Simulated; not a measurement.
# S, r2SCAN: a self-consistent calculation at fixed positions

Program: an electronic-structure code (development build), plane waves with its own PAW datasets. The system is an isolated atom, molecule or cluster in a periodic box.

## Input

Lengths are in Å, energies in eV and positions fractional. Keys for the starting density, mixing and convergence are left out.

```yaml
crystal:
  lattice:
    - [9.903156, 0.0, 0.0]
    - [0.0, 9.621397, 0.0]
    - [0.0, 0.0, 9.74523]
  atoms:
    - { symbol: S, position: [0.5, 0.5, 0.5], spin: 2.0 }
kpoints:
  mp_grid: { grid: [1, 1, 1], shift: [0.0, 0.0, 0.0] }
magnetization:
  spin_polarized: true
scf:
  occupations: { method: fermi_dirac }
hamiltonian:
  pseudopotentials: { kind: paw }
  xc: r2scan
basis:
  ecutwfc: 500
```

## Result

- Free energy: -902.8624 eV per cell, -902.8624 eV per atom (its zero depends on the PAW datasets)
- Energy extrapolated to zero smearing: -902.8607 eV per cell
- Valence electrons: 6
- k-points at the start of the run: 1 (the crystal's symmetry wasn't imposed)
- Spin: collinear
- Total spin moment of the cell: about 2.0 μB

Electrons near each atom are the smooth valence density's integral over a sphere (radii in Å: S 1.32). The spheres may overlap, only waves up to 11 Å⁻¹ are summed, and the values aren't ionic charges. The spin moments are the program's own, from other spheres that don't overlap.

| Atom | Electrons | Spin moment, μB |
|---|---|---|
| S 1 | 4.71 | 2.00 |

Long-wave Fourier components of the smooth valence density, as its integral over the cell times exp(-iG·r), in electrons:

| h k l | d, Å | Re | Im |
|---|---|---|---|
| 1 0 0 | 9.903 | -5.52 | 0.00 |
| 0 0 1 | 9.745 | -5.51 | 0.00 |
| 0 1 0 | 9.621 | -5.48 | 0.00 |
| 1 0 1 | 6.946 | 5.13 | 0.00 |
| 1 0 -1 | 6.946 | 5.01 | 0.00 |
| 1 1 0 | 6.901 | 4.98 | 0.00 |
| 1 -1 0 | 6.901 | 5.12 | 0.00 |
| 0 1 1 | 6.847 | 5.11 | 0.00 |
| 0 1 -1 | 6.847 | 4.97 | 0.00 |
| 1 1 1 | 5.632 | -4.69 | 0.00 |
| 1 1 -1 | 5.632 | -4.46 | 0.00 |
| 1 -1 1 | 5.632 | -4.70 | 0.00 |
| 1 -1 -1 | 5.632 | -4.72 | 0.00 |
| 2 0 0 | 4.952 | 4.32 | 0.00 |

This state isn't known to be the ground state.
